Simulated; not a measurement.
# Sc3Ag3Sb3SBi2O4Tm, PBE: a self-consistent calculation at fixed positions

Program: an electronic-structure code (development build), plane waves with its own PAW datasets. The cell is a stack of two films. It was generated, and needn't be a real material.

## Input

Lengths are in Å, energies in eV and positions fractional. Keys for the starting density, mixing and convergence are left out.

```yaml
crystal:
  lattice:
    - [7.889657, 0.062275, 0.130194]
    - [0.03197, 4.078519, -0.046493]
    - [0.167635, -0.116608, 10.143203]
  atoms:
    - { symbol: Sc, position: [0.668589, 0.999811, 0.396552] }
    - { symbol: Sc, position: [0.184439, 0.015476, 0.332487] }
    - { symbol: Sc, position: [0.521067, 0.013583, 0.077235] }
    - { symbol: Ag, position: [0.825576, 0.497663, 0.211907] }
    - { symbol: Ag, position: [0.341105, 0.482809, 0.508102] }
    - { symbol: Ag, position: [0.190567, 0.504538, 0.06429] }
    - { symbol: Sb, position: [0.9583, 0.503749, 0.455607] }
    - { symbol: Sb, position: [0.464585, 0.51867, 0.263296] }
    - { symbol: Sb, position: [0.972897, 0.011252, 0.078477] }
    - { symbol: S, position: [0.708043, 0.964041, 0.695082] }
    - { symbol: Bi, position: [0.915588, 0.454996, 0.888323] }
    - { symbol: Bi, position: [0.474986, 0.467341, 0.881767] }
    - { symbol: O, position: [0.060543, 0.497964, 0.705816] }
    - { symbol: O, position: [0.059666, 0.957875, 0.897386] }
    - { symbol: O, position: [0.369443, 0.438719, 0.690295] }
    - { symbol: O, position: [0.358299, 0.982586, 0.889905] }
    - { symbol: Tm, position: [0.197901, 0.970263, 0.709288] }
kpoints:
  mp_grid: { grid: [3, 5, 2], shift: [0.0, 0.0, 0.0] }
magnetization:
  spin_polarized: false
scf:
  occupations: { method: fermi_dirac }
  lower_state_search: "off"
hamiltonian:
  pseudopotentials: { kind: paw }
  xc: pbe
basis:
  ecutwfc: 420
```

## Result

- Free energy: -89506.8202 eV per cell, -5265.1071 eV per atom (its zero depends on the PAW datasets)
- Energy extrapolated to zero smearing: -89506.4740 eV per cell
- Valence electrons: 218
- k-points at the start of the run: 16
- Spin: not polarised

Electrons near each atom are the smooth valence density's integral over a sphere (radii in Å: Sc 1.40, Ag 1.40, Sb 1.40, S 1.32, Bi 1.40, O 0.95, Tm 1.40). The spheres may overlap, only waves up to 11 Å⁻¹ are summed, and the values aren't ionic charges.

| Atom | Electrons |
|---|---|
| Sc 1 | 9.39 |
| Sc 2 | 9.47 |
| Sc 3 | 9.62 |
| Ag 4 | 18.25 |
| Ag 5 | 18.43 |
| Ag 6 | 18.23 |
| Sb 7 | 13.11 |
| Sb 8 | 13.38 |
| Sb 9 | 13.61 |
| S 10 | 5.06 |
| Bi 11 | 12.89 |
| Bi 12 | 12.93 |
| O 13 | 5.65 |
| O 14 | 5.79 |
| O 15 | 5.73 |
| O 16 | 5.67 |
| Tm 17 | 21.02 |

Long-wave Fourier components of the smooth valence density, as its integral over the cell times exp(-iG·r), in electrons:

| h k l | d, Å | Re | Im |
|---|---|---|---|
| 0 0 1 | 10.137 | 15.2 | -5.18 |
| 1 0 0 | 7.886 | 14.6 | -35.3 |
| 1 0 1 | 6.327 | 37.7 | 7.37 |
| 1 0 -1 | 6.126 | -17.8 | 2.25 |
| 0 0 2 | 5.069 | -3.28 | 0.38 |
| 1 0 2 | 4.330 | -7.98 | -15.0 |
| 1 0 -2 | 4.201 | 15.5 | 1.99 |
| 0 1 0 | 4.077 | -30.6 | -2.85 |
| 2 0 0 | 3.943 | 4.57 | 16.9 |
| 0 1 -1 | 3.814 | 5.99 | -19.4 |
| 0 1 1 | 3.753 | 5.71 | 15.8 |
| 2 0 1 | 3.717 | 28.6 | -7.42 |
| 1 1 0 | 3.646 | 5.79 | 0.07 |
| 2 0 -1 | 3.634 | 13.6 | 0.15 |

This state isn't known to be the ground state.
